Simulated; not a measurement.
# Li2AgSn, a composed functional: a self-consistent calculation at fixed positions

Program: an electronic-structure code (development build), plane waves with its own PAW datasets. The cell matches entry 1509449 of the Crystallography Open Database, at 1.043 times its volume per atom.

## Input

Lengths are in Å, energies in eV and positions fractional. Keys for the starting density, mixing and convergence are left out.

```yaml
crystal:
  lattice:
    - [0.0, 3.329031, 3.329031]
    - [3.329031, 0.0, 3.329031]
    - [3.329031, 3.329031, 0.0]
  atoms:
    - { symbol: Li, position: [0.5, 0.5, 0.5] }
    - { symbol: Ag, position: [0.75, 0.75, 0.75] }
    - { symbol: Li, position: [0.25, 0.25, 0.25] }
    - { symbol: Sn, position: [0.0, 0.0, 0.0] }
kpoints:
  mp_grid: { grid: [3, 3, 3], shift: [0, 0, 0] }
magnetization:
  spin_polarized: false
scf:
  occupations: { method: fermi_dirac }
hamiltonian:
  pseudopotentials: { kind: paw }
  xc: { exchange: pbesol, correlation: pbesol, exx: { coeff: 0.143 } }
basis:
  ecutwfc: 420
```

## Result

The hybrid ran on the mesh above. Its free energy and density were then corrected to a 5×5×5 mesh, by adding the change that a PBEsol run showed between the two meshes.

- Free energy: -13906.7298 eV per cell, -3476.6824 eV per atom (its zero depends on the PAW datasets)
- Valence electrons: 39
- k-points at the start of the run: 4
- Spin: not polarised

Electrons near each atom are the smooth valence density's integral over a sphere (radii in Å: Li 1.40, Ag 1.40, Sn 1.40). The spheres may overlap, only waves up to 11 Å⁻¹ are summed, and the values aren't ionic charges.

| Atom | Electrons |
|---|---|
| Li 1 | 2.59 |
| Ag 2 | 18.08 |
| Li 3 | 2.65 |
| Sn 4 | 12.26 |

Long-wave Fourier components of the smooth valence density, as its integral over the cell times exp(-iG·r), in electrons:

| h k l | d, Å | Re | Im |
|---|---|---|---|
| 0 0 1 | 3.844 | 7.72 | 12.6 |
| 0 1 0 | 3.844 | 7.72 | 12.6 |
| 1 0 0 | 3.844 | 7.72 | 12.6 |
| 1 1 1 | 3.844 | 7.72 | -12.6 |
| 0 1 1 | 3.329 | -4.68 | 0.00 |
| 1 0 1 | 3.329 | -4.68 | 0.00 |
| 1 1 0 | 3.329 | -4.68 | 0.00 |
| 0 1 -1 | 2.354 | 19.7 | 0.00 |
| 1 0 -1 | 2.354 | 19.7 | 0.00 |
| 1 1 2 | 2.354 | 19.7 | 0.00 |
| 1 -1 0 | 2.354 | 19.7 | 0.00 |
| 1 2 1 | 2.354 | 19.7 | 0.00 |
| 2 1 1 | 2.354 | 19.7 | 0.00 |
| 0 1 2 | 2.007 | 3.72 | -6.87 |

This state isn't known to be the ground state.
